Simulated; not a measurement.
# Pb2Sb2H4Cl2, a composed functional: a self-consistent calculation at fixed positions

Program: an electronic-structure code (development build), plane waves with its own PAW datasets. The cell is disordered. It was generated, and needn't be a real material.

## Input

Lengths are in Å, energies in eV and positions fractional. Keys for the starting density, mixing and convergence are left out.

```yaml
crystal:
  lattice:
    - [5.909657, 0.359037, -0.465865]
    - [-0.918743, 5.530657, -0.477448]
    - [0.293598, 0.321498, 6.181391]
  atoms:
    - { symbol: Pb, position: [0.311053, 0.517792, 0.578093] }
    - { symbol: Pb, position: [0.781527, 0.241822, 0.466326] }
    - { symbol: Sb, position: [0.851464, 0.735726, 0.181983] }
    - { symbol: Sb, position: [0.542361, 0.117563, 0.941926] }
    - { symbol: H, position: [0.187842, 0.640948, 0.957954] }
    - { symbol: H, position: [0.454509, 0.533412, 0.042421] }
    - { symbol: H, position: [0.164761, 0.131714, 0.75593] }
    - { symbol: H, position: [0.635469, 0.602397, 0.847147] }
    - { symbol: Cl, position: [0.275602, 0.005847, 0.382361] }
    - { symbol: Cl, position: [0.92151, 0.808644, 0.703061] }
kpoints:
  mp_grid: { grid: [3, 3, 3], shift: [0.0, 0.0, 0.0] }
magnetization:
  spin_polarized: false
scf:
  occupations: { method: fermi_dirac }
  lower_state_search: "off"
hamiltonian:
  pseudopotentials: { kind: paw }
  xc: { exchange: { b88: 0.72, pbe: 0.28 }, correlation: vwn5 }
basis:
  ecutwfc: 420
```

## Result

- Free energy: -39449.2745 eV per cell, -3944.9274 eV per atom (its zero depends on the PAW datasets)
- Energy extrapolated to zero smearing: -39449.1900 eV per cell
- Valence electrons: 76
- k-points at the start of the run: 14
- Spin: not polarised

Electrons near each atom are the smooth valence density's integral over a sphere (radii in Å: Pb 1.40, Sb 1.40, H 0.66, Cl 1.28). The spheres may overlap, only waves up to 11 Å⁻¹ are summed, and the values aren't ionic charges.

| Atom | Electrons |
|---|---|
| Pb 1 | 11.85 |
| Pb 2 | 11.90 |
| Sb 3 | 12.85 |
| Sb 4 | 12.84 |
| H 5 | 0.55 |
| H 6 | 0.50 |
| H 7 | 0.54 |
| H 8 | 0.53 |
| Cl 9 | 6.22 |
| Cl 10 | 6.21 |

Long-wave Fourier components of the smooth valence density, as its integral over the cell times exp(-iG·r), in electrons:

| h k l | d, Å | Re | Im |
|---|---|---|---|
| 0 0 1 | 6.188 | -8.16 | -0.70 |
| 1 0 0 | 5.908 | -3.10 | 9.87 |
| 0 1 0 | 5.595 | 3.79 | -0.11 |
| 1 0 -1 | 4.343 | -15.7 | 14.4 |
| 1 -1 0 | 4.276 | -3.84 | -8.54 |
| 0 1 -1 | 4.245 | 3.79 | 8.48 |
| 1 0 1 | 4.206 | 0.84 | 0.32 |
| 0 1 1 | 4.062 | 14.8 | 3.56 |
| 1 1 0 | 3.878 | -1.66 | 20.5 |
| 1 -1 1 | 3.536 | -6.99 | -14.5 |
| 1 -1 -1 | 3.501 | 8.37 | -9.25 |
| 1 1 -1 | 3.365 | -10.4 | 0.96 |
| 1 1 1 | 3.212 | -24.3 | 11.7 |
| 0 0 2 | 3.094 | 9.56 | -1.74 |

This state isn't known to be the ground state.
